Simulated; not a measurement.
# Co2Li4Cl8, PBE: a self-consistent calculation at fixed positions

Program: an electronic-structure code (development build), plane waves with its own PAW datasets. The cell is a known structure type with other elements put in, at an estimated volume. It was generated, and needn't be a real material.

## Input

Lengths are in Å, energies in eV and positions fractional. Keys for the starting density, mixing and convergence are left out.

```yaml
crystal:
  lattice:
    - [3.75931642, 0.0, 0.0]
    - [0.0, 10.7221367, 0.0]
    - [-0.31627414, 0.0, 6.35309907]
  atoms:
    - { symbol: Co, position: [0.0, 0.0, 0.0], spin: 3.0 }
    - { symbol: Co, position: [0.0, 0.5, 0.5], spin: 3.0 }
    - { symbol: Li, position: [0.5128, 0.1826, 0.4272] }
    - { symbol: Li, position: [0.4872, 0.6826, 0.0728] }
    - { symbol: Li, position: [0.4872, 0.8174, 0.5728] }
    - { symbol: Li, position: [0.5128, 0.3174, 0.9272] }
    - { symbol: Cl, position: [0.5627, 0.4507, 0.2619] }
    - { symbol: Cl, position: [0.4373, 0.9507, 0.2381] }
    - { symbol: Cl, position: [0.4373, 0.5493, 0.7381] }
    - { symbol: Cl, position: [0.5627, 0.0493, 0.7619] }
    - { symbol: Cl, position: [0.0061, 0.1922, 0.1367] }
    - { symbol: Cl, position: [0.9939, 0.6922, 0.3633] }
    - { symbol: Cl, position: [0.9939, 0.8078, 0.8633] }
    - { symbol: Cl, position: [0.0061, 0.3078, 0.6367] }
kpoints:
  mp_grid: { grid: [5, 2, 3], shift: [0.0, 0.0, 0.0] }
magnetization:
  spin_polarized: true
scf:
  occupations: { method: fermi_dirac }
hamiltonian:
  pseudopotentials: { kind: paw }
  xc: pbe
basis:
  ecutwfc: 420
```

## Result

- Free energy: -19723.5758 eV per cell, -1408.8268 eV per atom (its zero depends on the PAW datasets)
- Energy extrapolated to zero smearing: -19723.5377 eV per cell
- Valence electrons: 102
- k-points at the start of the run: 16
- Spin: collinear
- Total spin moment of the cell: about 2.2 μB

Electrons near each atom are the smooth valence density's integral over a sphere (radii in Å: Co 1.39, Li 1.40, Cl 1.28). The spheres may overlap, only waves up to 11 Å⁻¹ are summed, and the values aren't ionic charges. The spin moments are the program's own, from other spheres that don't overlap.

| Atom | Electrons | Spin moment, μB |
|---|---|---|
| Co 1 | 16.72 | 0.98 |
| Co 2 | 16.72 | 0.98 |
| Li 3 | 2.51 | 0.00 |
| Li 4 | 2.51 | 0.00 |
| Li 5 | 2.51 | 0.00 |
| Li 6 | 2.51 | 0.00 |
| Cl 7 | 6.27 | 0.03 |
| Cl 8 | 6.27 | 0.03 |
| Cl 9 | 6.27 | 0.03 |
| Cl 10 | 6.27 | 0.03 |
| Cl 11 | 6.29 | -0.01 |
| Cl 12 | 6.29 | -0.01 |
| Cl 13 | 6.29 | -0.01 |
| Cl 14 | 6.29 | -0.01 |

Long-wave Fourier components of the smooth valence density, as its integral over the cell times exp(-iG·r), in electrons:

| h k l | d, Å | Re | Im |
|---|---|---|---|
| 0 1 1 | 5.466 | 34.0 | 0.00 |
| 0 1 -1 | 5.466 | 34.0 | 0.00 |
| 0 2 0 | 5.361 | 25.6 | 0.00 |
| 0 2 1 | 4.097 | -1.31 | 0.00 |
| 0 2 -1 | 4.097 | 1.31 | 0.00 |
| 1 0 0 | 3.755 | 20.8 | 0.00 |
| 1 1 0 | 3.544 | 2.01 | 0.00 |
| 1 -1 0 | 3.544 | -2.01 | 0.00 |
| 0 0 2 | 3.176 | 12.9 | 0.00 |
| 1 1 -1 | 3.159 | 36.5 | 0.00 |
| 1 -1 -1 | 3.159 | 36.5 | 0.00 |
| 0 3 1 | 3.115 | 23.8 | 0.00 |
| 0 3 -1 | 3.115 | 23.8 | 0.00 |
| 1 2 0 | 3.075 | 8.35 | 0.00 |

This state isn't known to be the ground state.
